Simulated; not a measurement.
# ITi2N, a composed functional: a self-consistent calculation at fixed positions

Program: an electronic-structure code (development build), plane waves with its own PAW datasets. The cell is a known structure type with other elements put in, at an estimated volume. It was generated, and needn't be a real material.

## Input

Lengths are in Å, energies in eV and positions fractional. Keys for the starting density, mixing and convergence are left out.

```yaml
crystal:
  lattice:
    - [3.533688, 0.0, 0.0]
    - [-1.766844, 3.060268, 0.0]
    - [0.0, -2.040176, 6.780792]
  atoms:
    - { symbol: I, position: [0.0, 0.0, 0.0] }
    - { symbol: Ti, position: [0.22397, 0.44794, 0.67191] }
    - { symbol: Ti, position: [0.77603, 0.55206, 0.32809] }
    - { symbol: "N", position: [0.5, 0.0, 0.5] }
kpoints:
  mp_grid: { grid: [4, 4, 2], shift: [0, 0, 0] }
magnetization:
  spin_polarized: false
scf:
  occupations: { method: fermi_dirac }
hamiltonian:
  pseudopotentials: { kind: paw }
  xc:
    exchange: hjs_pbesol
    correlation: pbesol
    exx: { coeff: 0.184, omega: 0.216 }
basis:
  ecutwfc: 420
```

## Result

The hybrid ran on the mesh above. Its free energy and density were then corrected to a 6×6×3 mesh, by adding the change that a PBEsol run showed between the two meshes.

- Free energy: -12791.0861 eV per cell, -3197.7715 eV per atom (its zero depends on the PAW datasets)
- Valence electrons: 46
- k-points at the start of the run: 14
- Spin: not polarised

Electrons near each atom are the smooth valence density's integral over a sphere (radii in Å: I 1.40, Ti 1.40, N 1.02). The spheres may overlap, only waves up to 11 Å⁻¹ are summed, and the values aren't ionic charges.

| Atom | Electrons |
|---|---|
| I 1 | 15.19 |
| Ti 2 | 10.65 |
| Ti 3 | 10.65 |
| N 4 | 4.66 |

Long-wave Fourier components of the smooth valence density, as its integral over the cell times exp(-iG·r), in electrons:

| h k l | d, Å | Re | Im |
|---|---|---|---|
| 0 0 1 | 6.781 | 0.36 | 0.00 |
| 0 0 2 | 3.390 | 6.18 | 0.00 |
| 0 1 -1 | 3.026 | 9.09 | 0.00 |
| 1 0 0 | 3.026 | 9.08 | 0.00 |
| 1 -1 0 | 3.026 | 9.08 | 0.00 |
| 0 1 0 | 2.930 | -0.22 | 0.00 |
| 1 0 -1 | 2.930 | -0.22 | 0.00 |
| 1 -1 1 | 2.930 | -0.22 | 0.00 |
| 0 1 -2 | 2.622 | 22.0 | 0.00 |
| 1 0 1 | 2.622 | 22.0 | 0.00 |
| 1 -1 -1 | 2.622 | 22.0 | 0.00 |
| 0 1 1 | 2.446 | 14.4 | 0.00 |
| 1 0 -2 | 2.446 | 14.4 | 0.00 |
| 1 -1 2 | 2.446 | 14.4 | 0.00 |

This state isn't known to be the ground state.
